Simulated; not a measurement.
# S8Hg2Bi4, r2SCAN: a self-consistent calculation at fixed positions

Program: an electronic-structure code (development build), plane waves with its own PAW datasets. The cell is a crystal's, with a point defect. It was generated, and needn't be a real material.

## Input

Lengths are in Å, energies in eV and positions fractional. Keys for the starting density, mixing and convergence are left out.

```yaml
crystal:
  lattice:
    - [-0.033481, 4.110909, -0.014477]
    - [7.385023, -2.113882, 0.028154]
    - [-0.530425, 2.103174, -12.516319]
  atoms:
    - { symbol: S, position: [0.998327, 0.992306, 0.997638] }
    - { symbol: Hg, position: [0.962687, 0.481431, 0.506021] }
    - { symbol: Bi, position: [0.245569, 0.090952, 0.637916] }
    - { symbol: Bi, position: [0.772084, 0.905732, 0.355918] }
    - { symbol: Bi, position: [0.352258, 0.570875, 0.858732] }
    - { symbol: Bi, position: [0.649284, 0.416698, 0.144123] }
    - { symbol: S, position: [0.682267, 0.310594, 0.928569] }
    - { symbol: S, position: [0.32587, 0.707013, 0.065761] }
    - { symbol: S, position: [0.006659, 0.842878, 0.833238] }
    - { symbol: Hg, position: [0.024191, 0.182833, 0.180071] }
    - { symbol: S, position: [0.60919, 0.817816, 0.571799] }
    - { symbol: S, position: [0.39524, 0.171389, 0.427186] }
    - { symbol: S, position: [0.872781, 0.360117, 0.679245] }
    - { symbol: S, position: [0.160589, 0.643488, 0.313157] }
kpoints:
  mp_grid: { grid: [5, 3, 2], shift: [0.5, 0.5, 0.0] }
magnetization:
  spin_polarized: false
scf:
  occupations: { method: fermi_dirac }
  lower_state_search: "off"
hamiltonian:
  pseudopotentials: { kind: paw }
  xc: r2scan
basis:
  ecutwfc: 500
```

## Result

- Free energy: -84546.5515 eV per cell, -6039.0394 eV per atom (its zero depends on the PAW datasets)
- Energy extrapolated to zero smearing: -84546.4933 eV per cell
- Valence electrons: 148
- k-points at the start of the run: 16
- Spin: not polarised

Electrons near each atom are the smooth valence density's integral over a sphere (radii in Å: S 1.32, Hg 1.40, Bi 1.40). The spheres may overlap, only waves up to 11 Å⁻¹ are summed, and the values aren't ionic charges.

| Atom | Electrons |
|---|---|
| S 1 | 5.07 |
| Hg 2 | 18.47 |
| Bi 3 | 12.55 |
| Bi 4 | 12.58 |
| Bi 5 | 12.55 |
| Bi 6 | 12.70 |
| S 7 | 5.10 |
| S 8 | 5.03 |
| S 9 | 5.17 |
| Hg 10 | 18.68 |
| S 11 | 5.14 |
| S 12 | 5.20 |
| S 13 | 5.26 |
| S 14 | 5.16 |

Long-wave Fourier components of the smooth valence density, as its integral over the cell times exp(-iG·r), in electrons:

| h k l | d, Å | Re | Im |
|---|---|---|---|
| 0 0 1 | 12.507 | -7.27 | -12.2 |
| 0 1 0 | 7.361 | -9.14 | -14.4 |
| 0 1 -1 | 6.469 | 5.06 | 2.87 |
| 0 0 2 | 6.254 | 4.49 | -10.6 |
| 0 1 1 | 6.226 | -13.9 | -8.24 |
| 0 1 -2 | 4.872 | 17.1 | 8.42 |
| 0 1 2 | 4.666 | -41.3 | 3.59 |
| 0 0 3 | 4.169 | -22.5 | 7.94 |
| 1 -1 1 | 3.937 | 23.8 | -0.52 |
| 1 -1 0 | 3.915 | 2.78 | 7.03 |
| 1 0 0 | 3.898 | 21.9 | 0.78 |
| 1 0 1 | 3.892 | 4.60 | -14.0 |
| 0 1 -3 | 3.698 | 30.4 | 13.6 |
| 0 2 0 | 3.680 | 13.4 | -2.59 |

This state isn't known to be the ground state.
